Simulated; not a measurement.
# C2Gd2Mg2Se6, r2SCAN: a self-consistent calculation at fixed positions

Program: an electronic-structure code (development build), plane waves with its own PAW datasets. The cell is a slab in vacuum. It was generated, and needn't be a real material.

## Input

Lengths are in Å, energies in eV and positions fractional. Keys for the starting density, mixing and convergence are left out.

```yaml
crystal:
  lattice:
    - [7.597628, 0.0, 0.0]
    - [0.085026, -10.330467, 0.0]
    - [0.0, 0.0, 20.10348141]
  atoms:
    - { symbol: C, position: [0.350984, 0.73831, 0.57718766] }
    - { symbol: C, position: [0.448097, 0.254163, 0.46241243] }
    - { symbol: Gd, position: [0.9781, 0.022462, 0.42417633] }
    - { symbol: Gd, position: [0.983389, 0.509481, 0.42281234] }
    - { symbol: Mg, position: [0.82248, 0.760615, 0.51465954] }
    - { symbol: Mg, position: [0.987152, 0.250516, 0.5215896] }
    - { symbol: Se, position: [0.662435, 0.946457, 0.5011182] }
    - { symbol: Se, position: [0.14959, 0.440178, 0.54482791] }
    - { symbol: Se, position: [0.153628, 0.069804, 0.54093975] }
    - { symbol: Se, position: [0.693254, 0.53814, 0.48981815] }
    - { symbol: Se, position: [0.065535, 0.743595, 0.4342724] }
    - { symbol: Se, position: [0.899928, 0.24614, 0.42294983] }
kpoints:
  mp_grid: { grid: [3, 2, 1], shift: [0.5, 0.5, 0.0] }
magnetization:
  spin_polarized: false
scf:
  occupations: { method: fermi_dirac }
hamiltonian:
  pseudopotentials: { kind: paw }
  xc: r2scan
efield:
  axis: 3
  dipole_correction: true
  amplitude: -0.182
basis:
  ecutwfc: 500
```

## Result

- Free energy: -55890.2429 eV per cell, -4657.5202 eV per atom (its zero depends on the PAW datasets)
- Energy extrapolated to zero smearing: -55889.9103 eV per cell
- Valence electrons: 160
- k-points at the start of the run: 3
- Spin: not polarised

Electrons near each atom are the smooth valence density's integral over a sphere (radii in Å: C 1.06, Gd 1.40, Mg 1.40, Se 1.40). The spheres may overlap, only waves up to 11 Å⁻¹ are summed, and the values aren't ionic charges.

| Atom | Electrons |
|---|---|
| C 1 | 2.79 |
| C 2 | 2.79 |
| Gd 3 | 15.97 |
| Gd 4 | 15.97 |
| Mg 5 | 9.15 |
| Mg 6 | 9.69 |
| Se 7 | 14.97 |
| Se 8 | 14.93 |
| Se 9 | 15.00 |
| Se 10 | 15.01 |
| Se 11 | 15.19 |
| Se 12 | 15.50 |

Long-wave Fourier components of the smooth valence density, as its integral over the cell times exp(-iG·r), in electrons:

| h k l | d, Å | Re | Im |
|---|---|---|---|
| 0 0 1 | 20.104 | -149 | -19.2 |
| 0 1 0 | 10.331 | -0.95 | -4.91 |
| 0 0 2 | 10.052 | 120 | 31.8 |
| 0 1 1 | 9.188 | 0.42 | 4.92 |
| 0 1 -1 | 9.188 | 0.95 | 3.22 |
| 1 0 0 | 7.597 | 69.4 | 14.0 |
| 0 1 2 | 7.204 | -0.41 | -3.46 |
| 0 1 -2 | 7.204 | 0.48 | -0.15 |
| 1 0 1 | 7.107 | -51.2 | -33.3 |
| 1 0 -1 | 7.107 | -73.3 | 5.13 |
| 0 0 3 | 6.701 | -80.6 | -33.9 |
| 1 1 0 | 6.145 | -10.4 | -13.5 |
| 1 -1 0 | 6.096 | 5.03 | 14.0 |
| 1 0 2 | 6.061 | 23.4 | 46.6 |

This state isn't known to be the ground state.
